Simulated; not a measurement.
# Cu2Bi2S2, r2SCAN: a self-consistent calculation at fixed positions

Program: an electronic-structure code (development build), plane waves with its own PAW datasets. The cell is a known structure type with other elements put in, at an estimated volume. It was generated, and needn't be a real material.

## Input

Lengths are in Å, energies in eV and positions fractional. Keys for the starting density, mixing and convergence are left out.

```yaml
crystal:
  lattice:
    - [2.20213123, 3.58992387, 0.0]
    - [2.20213123, -3.58992387, 0.0]
    - [0.0, 0.0, -8.64467959]
  atoms:
    - { symbol: Cu, position: [0.4328, 0.5672, 0.7514] }
    - { symbol: Cu, position: [0.5672, 0.4328, 0.2514] }
    - { symbol: Bi, position: [0.995, 0.005, 0.5] }
    - { symbol: Bi, position: [0.005, 0.995, 0.0] }
    - { symbol: S, position: [0.7859, 0.2141, 0.7516] }
    - { symbol: S, position: [0.2141, 0.7859, 0.2516] }
kpoints:
  mp_grid: { grid: [5, 5, 2], shift: [0.5, 0.5, 0.5] }
magnetization:
  spin_polarized: false
scf:
  occupations: { method: fermi_dirac }
  lower_state_search: "off"
hamiltonian:
  pseudopotentials: { kind: paw }
  xc: r2scan
basis:
  ecutwfc: 500
```

## Result

- Free energy: -39894.4471 eV per cell, -6649.0745 eV per atom (its zero depends on the PAW datasets)
- Energy extrapolated to zero smearing: -39894.3797 eV per cell
- Valence electrons: 80
- k-points at the start of the run: 9
- Spin: not polarised

Electrons near each atom are the smooth valence density's integral over a sphere (radii in Å: Cu 1.40, Bi 1.40, S 1.32). The spheres may overlap, only waves up to 11 Å⁻¹ are summed, and the values aren't ionic charges.

| Atom | Electrons |
|---|---|
| Cu 1 | 18.32 |
| Cu 2 | 18.32 |
| Bi 3 | 12.75 |
| Bi 4 | 12.75 |
| S 5 | 5.38 |
| S 6 | 5.38 |

Long-wave Fourier components of the smooth valence density, as its integral over the cell times exp(-iG·r), in electrons:

| h k l | d, Å | Re | Im |
|---|---|---|---|
| 0 0 2 | 4.322 | -19.8 | 0.74 |
| 1 0 0 | 3.754 | -8.10 | 0.00 |
| 0 1 0 | 3.754 | -8.10 | 0.00 |
| 1 -1 0 | 3.590 | 33.3 | 0.00 |
| 1 0 1 | 3.443 | 6.36 | -0.61 |
| 1 0 -1 | 3.443 | -6.36 | -0.61 |
| 0 1 1 | 3.443 | -6.36 | 0.61 |
| 0 1 -1 | 3.443 | 6.36 | 0.61 |
| 1 -1 1 | 3.315 | -25.3 | -0.86 |
| 1 -1 -1 | 3.315 | 25.3 | -0.86 |
| 0 1 2 | 2.834 | 39.5 | -0.43 |
| 0 1 -2 | 2.834 | 39.5 | 0.43 |
| 1 0 2 | 2.834 | 39.5 | -0.43 |
| 1 0 -2 | 2.834 | 39.5 | 0.43 |

This state isn't known to be the ground state.
